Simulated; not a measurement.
# VSb, r2SCANh: a self-consistent calculation at fixed positions

Program: an electronic-structure code (development build), plane waves with its own PAW datasets. The cell is a known structure type with other elements put in, at an estimated volume. It was generated, and needn't be a real material.

## Input

Lengths are in Å, energies in eV and positions fractional. Keys for the starting density, mixing and convergence are left out.

```yaml
crystal:
  lattice:
    - [1.928406, 3.340092, 0.0]
    - [-1.928406, 3.340092, 0.0]
    - [0.0, -2.226728, 3.460956]
  atoms:
    - { symbol: V, position: [0.0, 0.0, 0.0], spin: 2.0 }
    - { symbol: Sb, position: [0.5, 0.5, 0.5] }
kpoints:
  mp_grid: { grid: [3, 3, 3], shift: [0, 0, 0] }
magnetization:
  spin_polarized: true
scf:
  occupations: { method: fermi_dirac }
hamiltonian:
  pseudopotentials: { kind: paw }
  xc: r2scanh
basis:
  ecutwfc: 500
```

## Result

The hybrid ran on the mesh above. Its free energy and density were then corrected to a 6×6×5 mesh, by adding the change that an r2SCAN run showed between the two meshes.

- Free energy: -9415.4432 eV per cell, -4707.7216 eV per atom (its zero depends on the PAW datasets)
- Valence electrons: 28
- Spin: collinear
- Total spin moment of the cell: about 2.1 μB

Electrons near each atom are the smooth valence density's integral over a sphere (radii in Å: V 1.40, Sb 1.40). The spheres may overlap, only waves up to 11 Å⁻¹ are summed, and the values aren't ionic charges. The spin moments are the program's own, from other spheres that don't overlap.

| Atom | Electrons | Spin moment, μB |
|---|---|---|
| V 1 | 11.88 | 2.27 |
| Sb 2 | 13.30 | -0.20 |

Long-wave Fourier components of the smooth valence density, as its integral over the cell times exp(-iG·r), in electrons:

| h k l | d, Å | Re | Im |
|---|---|---|---|
| 0 0 1 | 3.461 | -0.86 | 0.00 |
| 0 1 0 | 3.180 | -0.67 | 0.00 |
| 1 0 0 | 3.180 | -0.67 | 0.00 |
| 1 1 -1 | 3.180 | -0.70 | 0.00 |
| 1 1 0 | 2.809 | 16.2 | 0.00 |
| 0 1 -1 | 2.809 | 16.3 | 0.00 |
| 1 0 -1 | 2.809 | 16.3 | 0.00 |
| 0 1 1 | 2.050 | 11.9 | 0.00 |
| 1 0 1 | 2.050 | 11.9 | 0.00 |
| 1 1 -2 | 2.050 | 11.9 | 0.00 |
| 1 2 -1 | 1.928 | 11.1 | 0.00 |
| 1 -1 0 | 1.928 | 11.2 | 0.00 |
| 2 1 -1 | 1.928 | 11.1 | 0.00 |
| 1 1 1 | 1.764 | -0.07 | 0.00 |

This state isn't known to be the ground state.
